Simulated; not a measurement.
# Zn4Sb4, r2SCAN: a self-consistent calculation at fixed positions

Program: an electronic-structure code (development build), plane waves with its own PAW datasets. The cell is a known structure type with other elements put in, at an estimated volume. It was generated, and needn't be a real material.

## Input

Lengths are in Å, energies in eV and positions fractional. Keys for the starting density, mixing and convergence are left out.

```yaml
crystal:
  lattice:
    - [5.977507, 0.0, 0.0]
    - [0.0, 3.713778, 0.0]
    - [0.0, 0.0, 6.638895]
  atoms:
    - { symbol: Zn, position: [0.015, 0.25, 0.2] }
    - { symbol: Zn, position: [0.485, 0.75, 0.7] }
    - { symbol: Zn, position: [0.515, 0.25, 0.3] }
    - { symbol: Zn, position: [0.985, 0.75, 0.8] }
    - { symbol: Sb, position: [0.2, 0.25, 0.57] }
    - { symbol: Sb, position: [0.3, 0.75, 0.07] }
    - { symbol: Sb, position: [0.7, 0.25, 0.93] }
    - { symbol: Sb, position: [0.8, 0.75, 0.43] }
kpoints:
  mp_grid: { grid: [3, 5, 3], shift: [0.0, 0.0, 0.0] }
magnetization:
  spin_polarized: false
scf:
  occupations: { method: fermi_dirac }
  lower_state_search: "off"
hamiltonian:
  pseudopotentials: { kind: paw }
  xc: r2scan
basis:
  ecutwfc: 500
```

## Result

- Free energy: -39296.1121 eV per cell, -4912.0140 eV per atom (its zero depends on the PAW datasets)
- Energy extrapolated to zero smearing: -39296.0650 eV per cell
- Valence electrons: 108
- k-points at the start of the run: 12
- Spin: not polarised

Electrons near each atom are the smooth valence density's integral over a sphere (radii in Å: Zn 1.40, Sb 1.40). The spheres may overlap, only waves up to 11 Å⁻¹ are summed, and the values aren't ionic charges.

| Atom | Electrons |
|---|---|
| Zn 1 | 11.56 |
| Zn 2 | 11.56 |
| Zn 3 | 11.56 |
| Zn 4 | 11.56 |
| Sb 5 | 13.32 |
| Sb 6 | 13.32 |
| Sb 7 | 13.32 |
| Sb 8 | 13.32 |

Long-wave Fourier components of the smooth valence density, as its integral over the cell times exp(-iG·r), in electrons:

| h k l | d, Å | Re | Im |
|---|---|---|---|
| 1 0 1 | 4.442 | -0.48 | 0.00 |
| 1 0 -1 | 4.442 | -0.48 | 0.00 |
| 0 0 2 | 3.319 | -4.30 | 0.00 |
| 0 1 1 | 3.241 | -17.4 | 0.00 |
| 0 1 -1 | 3.241 | 17.4 | 0.00 |
| 2 0 0 | 2.989 | 4.39 | 0.00 |
| 1 0 2 | 2.902 | -27.2 | 0.00 |
| 1 0 -2 | 2.902 | 27.2 | 0.00 |
| 1 1 1 | 2.849 | 28.3 | 0.00 |
| 1 1 -1 | 2.849 | 28.3 | 0.00 |
| 1 -1 1 | 2.849 | -28.3 | 0.00 |
| 1 -1 -1 | 2.849 | -28.3 | 0.00 |
| 2 0 1 | 2.725 | 2.52 | 0.00 |
| 2 0 -1 | 2.725 | -2.52 | 0.00 |

This state isn't known to be the ground state.
